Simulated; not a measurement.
# Ni4Si4Tm2, PBE: a self-consistent calculation at fixed positions

Program: an electronic-structure code (development build), plane waves with its own PAW datasets. The cell is strained, with displaced atoms. It was generated, and needn't be a real material.

## Input

Lengths are in Å, energies in eV and positions fractional. Keys for the starting density, mixing and convergence are left out.

```yaml
crystal:
  lattice:
    - [-2.037355, 6.136875, 4.640924]
    - [3.910925, -0.047287, -0.009018]
    - [1.942781, 2.067128, -4.706356]
  atoms:
    - { symbol: Ni, position: [0.377441, 0.253544, 0.875223] }
    - { symbol: Ni, position: [0.871474, 0.244857, 0.368611] }
    - { symbol: Ni, position: [0.129143, 0.751042, 0.629071] }
    - { symbol: Ni, position: [0.629498, 0.755605, 0.133666] }
    - { symbol: Si, position: [0.192593, 0.386197, 0.446789] }
    - { symbol: Si, position: [0.682086, 0.372025, 0.945439] }
    - { symbol: Si, position: [0.313875, 0.630674, 0.075063] }
    - { symbol: Si, position: [0.811578, 0.613802, 0.556788] }
    - { symbol: Tm, position: [0.9932, 0.003628, 0.98322] }
    - { symbol: Tm, position: [0.503865, 0.990356, 0.509973] }
kpoints:
  mp_grid: { grid: [3, 5, 4], shift: [0.0, 0.5, 0.5] }
magnetization:
  spin_polarized: false
scf:
  occupations: { method: fermi_dirac }
  lower_state_search: "off"
hamiltonian:
  pseudopotentials: { kind: paw }
  xc: pbe
basis:
  ecutwfc: 420
```

## Result

- Free energy: -51732.3313 eV per cell, -5173.2331 eV per atom (its zero depends on the PAW datasets)
- Energy extrapolated to zero smearing: -51731.8837 eV per cell
- Valence electrons: 134
- k-points at the start of the run: 30
- Spin: not polarised

Electrons near each atom are the smooth valence density's integral over a sphere (radii in Å: Ni 1.38, Si 1.40, Tm 1.40). The spheres may overlap, only waves up to 11 Å⁻¹ are summed, and the values aren't ionic charges.

| Atom | Electrons |
|---|---|
| Ni 1 | 17.98 |
| Ni 2 | 17.98 |
| Ni 3 | 17.94 |
| Ni 4 | 18.03 |
| Si 5 | 3.76 |
| Si 6 | 3.80 |
| Si 7 | 3.69 |
| Si 8 | 3.74 |
| Tm 9 | 20.90 |
| Tm 10 | 20.93 |

Long-wave Fourier components of the smooth valence density, as the integral over the cell of the density times exp(-iG·r), in electrons:

| h k l | d, Å | Re | Im |
|---|---|---|---|
| 1 0 0 | 7.468 | -0.69 | 1.84 |
| 0 0 1 | 5.010 | -0.07 | 2.26 |
| 1 0 -1 | 4.685 | -25.5 | -0.37 |
| 1 0 1 | 3.780 | 32.8 | 1.25 |
| 2 0 0 | 3.734 | 28.3 | 0.68 |
| 1 -1 -1 | 3.615 | 28.5 | -1.30 |
| 0 1 0 | 3.602 | 30.6 | 0.68 |
| 1 -1 0 | 3.502 | -0.25 | 2.99 |
| 0 1 1 | 3.445 | 0.00 | -0.14 |
| 2 0 -1 | 3.388 | 0.63 | -0.99 |
| 2 -1 -1 | 3.091 | 0.26 | 0.34 |
| 1 1 0 | 3.037 | 0.74 | 1.00 |
| 2 -1 0 | 2.864 | -19.1 | 0.85 |
| 1 1 1 | 2.797 | -19.0 | 2.92 |

This state isn't known to be the ground state. Spin polarisation was switched off, and a magnetic state may lie much lower.
